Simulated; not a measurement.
# Re2GaSi2, r2SCAN +U with spin-orbit coupling: a self-consistent calculation at fixed positions

Program: an electronic-structure code (development build), plane waves with its own PAW datasets. The cell is a crystal's, with a point defect. It was generated, and needn't be a real material.

## Input

Lengths are in Å, energies in eV and positions fractional. Keys for the starting density, mixing and convergence are left out.

```yaml
crystal:
  lattice:
    - [3.289593, -0.010856, -0.011475]
    - [-0.010856, 3.206282, 0.080232]
    - [-0.028934, 0.202301, 7.791468]
  atoms:
    - { symbol: Re, position: [0.731149, 0.763301, 0.717967] }
    - { symbol: Re, position: [0.269265, 0.207527, 0.281409] }
    - { symbol: Ga, position: [0.27658, 0.251716, 0.905344] }
    - { symbol: Si, position: [0.827893, 0.716736, 0.427246] }
    - { symbol: Si, position: [0.246005, 0.263392, 0.570702] }
kpoints:
  mp_grid: { grid: [6, 6, 3], shift: [0.0, 0.0, 0.5] }
magnetization:
  noncollinear: true
  spin_orbit: true
scf:
  occupations: { method: gaussian, width: 0.0186 }
hamiltonian:
  pseudopotentials: { kind: paw_fr }
  xc: r2scan
  hubbard:
    projectors: all-electron-ortho-atomic
    sites: [{ species: Re, l: d, u: 5.71, j: 0.65 }]
basis:
  ecutwfc: 500
```

## Result

- Free energy: -26765.1854 eV per cell, -5353.0371 eV per atom (its zero depends on the PAW datasets)
- Energy extrapolated to zero smearing: -26765.1853 eV per cell
- Valence electrons: 51
- k-points at the start of the run: 56
- Spin: spinor wavefunctions, with every site's spin moment under 0.01 μB

Electrons near each atom are the smooth valence density's integral over a sphere (radii in Å: Re 1.40, Ga 1.40, Si 1.40). The spheres may overlap, only waves up to 11 Å⁻¹ are summed, and the values aren't ionic charges.

| Atom | Electrons |
|---|---|
| Re 1 | 14.05 |
| Re 2 | 13.82 |
| Ga 3 | 12.08 |
| Si 4 | 4.26 |
| Si 5 | 4.30 |

Eigenvalues of the Hubbard occupation matrices (spin and orbital together):

- Re 1 5d: 0.44 0.44 0.56 0.56 0.69 0.69 0.76 0.76 0.79 0.79
- Re 2 5d: 0.27 0.27 0.60 0.60 0.64 0.64 0.78 0.78 0.84 0.84

Long-wave Fourier components of the smooth valence density, as its integral over the cell times exp(-iG·r), in electrons:

| h k l | d, Å | Re | Im |
|---|---|---|---|
| 0 0 1 | 7.784 | -1.32 | 6.74 |
| 0 0 2 | 3.892 | -12.9 | 9.47 |
| 1 0 0 | 3.289 | -3.03 | -9.47 |
| 0 1 0 | 3.203 | 2.61 | -9.05 |
| 1 0 -1 | 3.038 | 9.04 | -6.22 |
| 1 0 1 | 3.022 | -11.7 | -8.44 |
| 0 1 1 | 3.017 | -10.4 | -9.05 |
| 0 1 -1 | 2.910 | 9.14 | -6.01 |
| 0 0 3 | 2.595 | 6.04 | 8.04 |
| 0 1 2 | 2.537 | 9.85 | -2.94 |
| 1 0 -2 | 2.521 | -11.0 | -2.04 |
| 1 0 2 | 2.504 | 13.2 | -4.10 |
| 0 1 -2 | 2.414 | -13.8 | -3.50 |
| 1 -1 0 | 2.302 | 19.4 | -2.42 |

A later search on this cell and these settings reached a lower state, so the state above isn't the ground state.
